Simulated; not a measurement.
# Y2O3Cu2, a composed functional: a self-consistent calculation at fixed positions

Program: an electronic-structure code (development build), plane waves with its own PAW datasets. The cell is a crystal's, with a point defect. It was generated, and needn't be a real material.

## Input

Lengths are in Å, energies in eV and positions fractional. Keys for the starting density, mixing and convergence are left out.

```yaml
crystal:
  lattice:
    - [1.775809, 3.037456, 0.031032]
    - [-1.780591, 3.040217, 0.018058]
    - [0.041806, 0.091329, 11.402663]
  atoms:
    - { symbol: "Y", position: [0.006419, 0.978449, 0.007653] }
    - { symbol: "Y", position: [0.022169, 0.974951, 0.513507] }
    - { symbol: O, position: [0.367262, 0.344356, 0.097611] }
    - { symbol: O, position: [0.628264, 0.678105, 0.585429] }
    - { symbol: O, position: [0.334289, 0.336022, 0.419133] }
    - { symbol: Cu, position: [0.34945, 0.329461, 0.254679] }
    - { symbol: Cu, position: [0.678587, 0.673862, 0.750983] }
kpoints:
  mp_grid: { grid: [6, 6, 2], shift: [0.5, 0.5, 0.5] }
magnetization:
  spin_polarized: false
scf:
  occupations: { method: fermi_dirac }
  lower_state_search: "off"
hamiltonian:
  pseudopotentials: { kind: paw }
  xc: { exchange: r2scan, correlation: pbe }
basis:
  ecutwfc: 500
```

## Result

- Free energy: -22691.8418 eV per cell, -3241.6917 eV per atom (its zero depends on the PAW datasets)
- Energy extrapolated to zero smearing: -22691.8397 eV per cell
- Valence electrons: 78
- k-points at the start of the run: 36
- Spin: not polarised

Electrons near each atom are the smooth valence density's integral over a sphere (radii in Å: Y 1.40, O 0.95, Cu 1.40). The spheres may overlap, only waves up to 11 Å⁻¹ are summed, and the values aren't ionic charges.

| Atom | Electrons |
|---|---|
| Y 1 | 8.84 |
| Y 2 | 9.15 |
| O 3 | 5.80 |
| O 4 | 5.84 |
| O 5 | 5.77 |
| Cu 6 | 18.98 |
| Cu 7 | 18.38 |

Long-wave Fourier components of the smooth valence density, as its integral over the cell times exp(-iG·r), in electrons:

| h k l | d, Å | Re | Im |
|---|---|---|---|
| 0 0 1 | 11.401 | -5.87 | -2.80 |
| 0 0 2 | 5.701 | -10.5 | -6.22 |
| 0 0 3 | 3.800 | -0.42 | -4.18 |
| 0 1 0 | 3.072 | -10.3 | -1.79 |
| 1 0 0 | 3.067 | -13.0 | -3.57 |
| 1 1 0 | 3.038 | -9.51 | 6.15 |
| 1 0 1 | 2.973 | -27.9 | 2.45 |
| 0 1 1 | 2.967 | -30.0 | -0.80 |
| 0 1 -1 | 2.965 | 33.5 | -4.76 |
| 1 0 -1 | 2.951 | 32.6 | -4.68 |
| 1 1 1 | 2.948 | 33.6 | 2.20 |
| 1 1 -1 | 2.924 | -28.7 | 5.06 |
| 0 0 4 | 2.850 | 30.2 | -7.27 |
| 1 0 2 | 2.717 | 22.9 | -1.96 |

This state isn't known to be the ground state.
